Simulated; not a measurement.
# SrRh, PBE: a self-consistent calculation at fixed positions

Program: an electronic-structure code (development build), plane waves with its own PAW datasets. The system is an isolated atom, molecule or cluster in a periodic box.

## Input

Lengths are in Å, energies in eV and positions fractional. Keys for the starting density, mixing and convergence are left out.

```yaml
crystal:
  lattice:
    - [10.408967, 0.0, 0.0]
    - [0.0, 8.44698, 0.0]
    - [0.0, 0.0, 7.598518]
  atoms:
    - { symbol: Sr, position: [0.972697, 0.962993, 0.367309] }
    - { symbol: Rh, position: [0.592348, 0.06706, 0.150709] }
kpoints:
  mp_grid: { grid: [1, 1, 1], shift: [0.0, 0.0, 0.0] }
magnetization:
  spin_polarized: false
scf:
  occupations: { method: fermi_dirac }
  lower_state_search: "off"
hamiltonian:
  pseudopotentials: { kind: paw }
  xc: pbe
basis:
  ecutwfc: 420
```

## Result

- Free energy: -9940.4109 eV per cell, -4970.2055 eV per atom (its zero depends on the PAW datasets)
- Energy extrapolated to zero smearing: -9940.2035 eV per cell
- Valence electrons: 27
- k-points at the start of the run: 1
- Spin: not polarised

Electrons near each atom are the smooth valence density's integral over a sphere (radii in Å: Sr 1.40, Rh 1.40). The spheres may overlap, only waves up to 11 Å⁻¹ are summed, and the values aren't ionic charges.

| Atom | Electrons |
|---|---|
| Sr 1 | 7.85 |
| Rh 2 | 15.76 |

Long-wave Fourier components of the smooth valence density, as its integral over the cell times exp(-iG·r), in electrons:

| h k l | d, Å | Re | Im |
|---|---|---|---|
| 1 0 0 | 10.409 | -4.99 | 10.6 |
| 0 1 0 | 8.447 | 22.9 | -4.61 |
| 0 0 1 | 7.598 | 3.74 | -18.9 |
| 1 1 0 | 6.559 | -1.06 | 16.1 |
| 1 -1 0 | 6.559 | -7.37 | 2.07 |
| 1 0 1 | 6.137 | -4.57 | 8.72 |
| 1 0 -1 | 6.137 | -20.1 | -0.75 |
| 0 1 1 | 5.649 | -0.56 | -20.9 |
| 0 1 -1 | 5.649 | 6.78 | 11.6 |
| 2 0 0 | 5.205 | 12.3 | -10.9 |
| 1 1 1 | 4.965 | 3.09 | 6.72 |
| 1 1 -1 | 4.965 | -20.5 | 3.64 |
| 1 -1 1 | 4.965 | -11.1 | 7.96 |
| 1 -1 -1 | 4.965 | -14.4 | -4.72 |

This state isn't known to be the ground state.
